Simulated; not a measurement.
# Bi2Cd2, r2SCAN: a self-consistent calculation at fixed positions

Program: an electronic-structure code (development build), plane waves with its own PAW datasets. The cell is a known structure type with other elements put in, then strained and with its atoms displaced. It was generated, and needn't be a real material.

## Input

Lengths are in Å, energies in eV and positions fractional. Keys for the starting density, mixing and convergence are left out.

```yaml
crystal:
  lattice:
    - [2.29642, 4.115439, 0.000281]
    - [-2.505968, 4.236421, -0.060838]
    - [0.09853, -0.056364, 7.837753]
  atoms:
    - { symbol: Bi, position: [0.325032, 0.321297, 0.390113] }
    - { symbol: Bi, position: [0.681018, 0.646288, 0.916162] }
    - { symbol: Cd, position: [0.360331, 0.259689, 0.026183] }
    - { symbol: Cd, position: [0.73621, 0.533807, 0.500839] }
kpoints:
  mp_grid: { grid: [5, 4, 3], shift: [0.5, 0.5, 0.0] }
magnetization:
  spin_polarized: false
scf:
  occupations: { method: fermi_dirac }
  lower_state_search: "off"
hamiltonian:
  pseudopotentials: { kind: paw }
  xc: r2scan
basis:
  ecutwfc: 500
```

## Result

- Free energy: -41356.8025 eV per cell, -10339.2006 eV per atom (its zero depends on the PAW datasets)
- Energy extrapolated to zero smearing: -41356.7422 eV per cell
- Valence electrons: 70
- k-points at the start of the run: 30
- Spin: not polarised

Electrons near each atom are the smooth valence density's integral over a sphere (radii in Å: Bi 1.40, Cd 1.40). The spheres may overlap, only waves up to 11 Å⁻¹ are summed, and the values aren't ionic charges.

| Atom | Electrons |
|---|---|
| Bi 1 | 12.94 |
| Bi 2 | 12.82 |
| Cd 3 | 18.75 |
| Cd 4 | 18.78 |

Long-wave Fourier components of the smooth valence density, as its integral over the cell times exp(-iG·r), in electrons:

| h k l | d, Å | Re | Im |
|---|---|---|---|
| 0 0 1 | 7.835 | 1.01 | -4.76 |
| 0 1 0 | 4.251 | -27.7 | -13.8 |
| 1 1 0 | 4.172 | -24.8 | -5.80 |
| 1 0 0 | 4.072 | -20.4 | 3.73 |
| 0 0 2 | 3.918 | 37.1 | 13.3 |
| 0 1 -1 | 3.783 | 24.2 | -4.62 |
| 1 1 -1 | 3.703 | -19.3 | 8.80 |
| 0 1 1 | 3.692 | 0.29 | -5.06 |
| 1 1 1 | 3.662 | 2.44 | 15.3 |
| 1 0 1 | 3.634 | -19.9 | -10.1 |
| 1 0 -1 | 3.592 | 3.27 | -14.7 |
| 0 1 -2 | 2.923 | -13.9 | -1.08 |
| 1 1 -2 | 2.875 | -16.0 | -2.23 |
| 1 0 2 | 2.844 | -13.6 | 2.22 |

This state isn't known to be the ground state.
